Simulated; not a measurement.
# Bi4I4S4, r2SCAN: a self-consistent calculation at fixed positions

Program: an electronic-structure code (development build), plane waves with its own PAW datasets. The cell is a crystal's, with a point defect. It was generated, and needn't be a real material.

## Input

Lengths are in Å, energies in eV and positions fractional. Keys for the starting density, mixing and convergence are left out.

```yaml
crystal:
  lattice:
    - [8.697254, 0.246903, -0.043705]
    - [0.296225, 10.096956, -0.340665]
    - [-0.021388, -0.138951, 4.239832]
  atoms:
    - { symbol: Bi, position: [0.126168, 0.161172, 0.274495] }
    - { symbol: Bi, position: [0.903326, 0.880123, 0.736392] }
    - { symbol: Bi, position: [0.623895, 0.36977, 0.307492] }
    - { symbol: Bi, position: [0.37046, 0.627358, 0.739757] }
    - { symbol: I, position: [0.494516, 0.800358, 0.269946] }
    - { symbol: I, position: [0.517938, 0.184203, 0.707961] }
    - { symbol: S, position: [0.974014, 0.653412, 0.21883] }
    - { symbol: I, position: [0.020202, 0.340872, 0.76452] }
    - { symbol: S, position: [0.838947, 0.029916, 0.241314] }
    - { symbol: S, position: [0.13866, 0.969188, 0.795343] }
    - { symbol: I, position: [0.318561, 0.457023, 0.261822] }
    - { symbol: S, position: [0.685142, 0.54254, 0.777803] }
kpoints:
  mp_grid: { grid: [2, 2, 4], shift: [0.5, 0.5, 0.0] }
magnetization:
  spin_polarized: false
scf:
  occupations: { method: fermi_dirac }
  lower_state_search: "off"
hamiltonian:
  pseudopotentials: { kind: paw }
  xc: r2scan
basis:
  ecutwfc: 500
```

## Result

- Free energy: -83378.7340 eV per cell, -6948.2278 eV per atom (its zero depends on the PAW datasets)
- Energy extrapolated to zero smearing: -83378.7120 eV per cell
- Valence electrons: 152
- k-points at the start of the run: 8
- Spin: not polarised

Electrons near each atom are the smooth valence density's integral over a sphere (radii in Å: Bi 1.40, I 1.40, S 1.32). The spheres may overlap, only waves up to 11 Å⁻¹ are summed, and the values aren't ionic charges.

| Atom | Electrons |
|---|---|
| Bi 1 | 12.65 |
| Bi 2 | 12.82 |
| Bi 3 | 12.76 |
| Bi 4 | 12.78 |
| I 5 | 15.11 |
| I 6 | 15.14 |
| S 7 | 5.03 |
| I 8 | 15.14 |
| S 9 | 5.28 |
| S 10 | 5.45 |
| I 11 | 15.28 |
| S 12 | 5.16 |

Long-wave Fourier components of the smooth valence density, as the integral over the cell of the density times exp(-iG·r), in electrons:

| h k l | d, Å | Re | Im |
|---|---|---|---|
| 0 1 0 | 10.068 | -11.9 | -13.4 |
| 1 0 0 | 8.686 | -10.9 | -10.9 |
| 1 1 0 | 6.771 | 13.9 | 3.22 |
| 1 -1 0 | 6.398 | 19.6 | 18.3 |
| 0 2 0 | 5.034 | -9.21 | 12.1 |
| 1 2 0 | 4.468 | -5.09 | 6.42 |
| 2 0 0 | 4.343 | 31.4 | 1.80 |
| 1 -2 0 | 4.251 | 22.4 | -12.7 |
| 0 0 1 | 4.233 | -8.75 | 0.24 |
| 2 1 0 | 4.074 | -21.3 | -7.84 |
| 0 1 -1 | 3.997 | -1.28 | -1.49 |
| 2 -1 0 | 3.907 | 41.9 | -2.20 |
| 1 0 -1 | 3.816 | 15.4 | -14.6 |
| 0 1 1 | 3.813 | 1.55 | 10.3 |

This state isn't known to be the ground state.
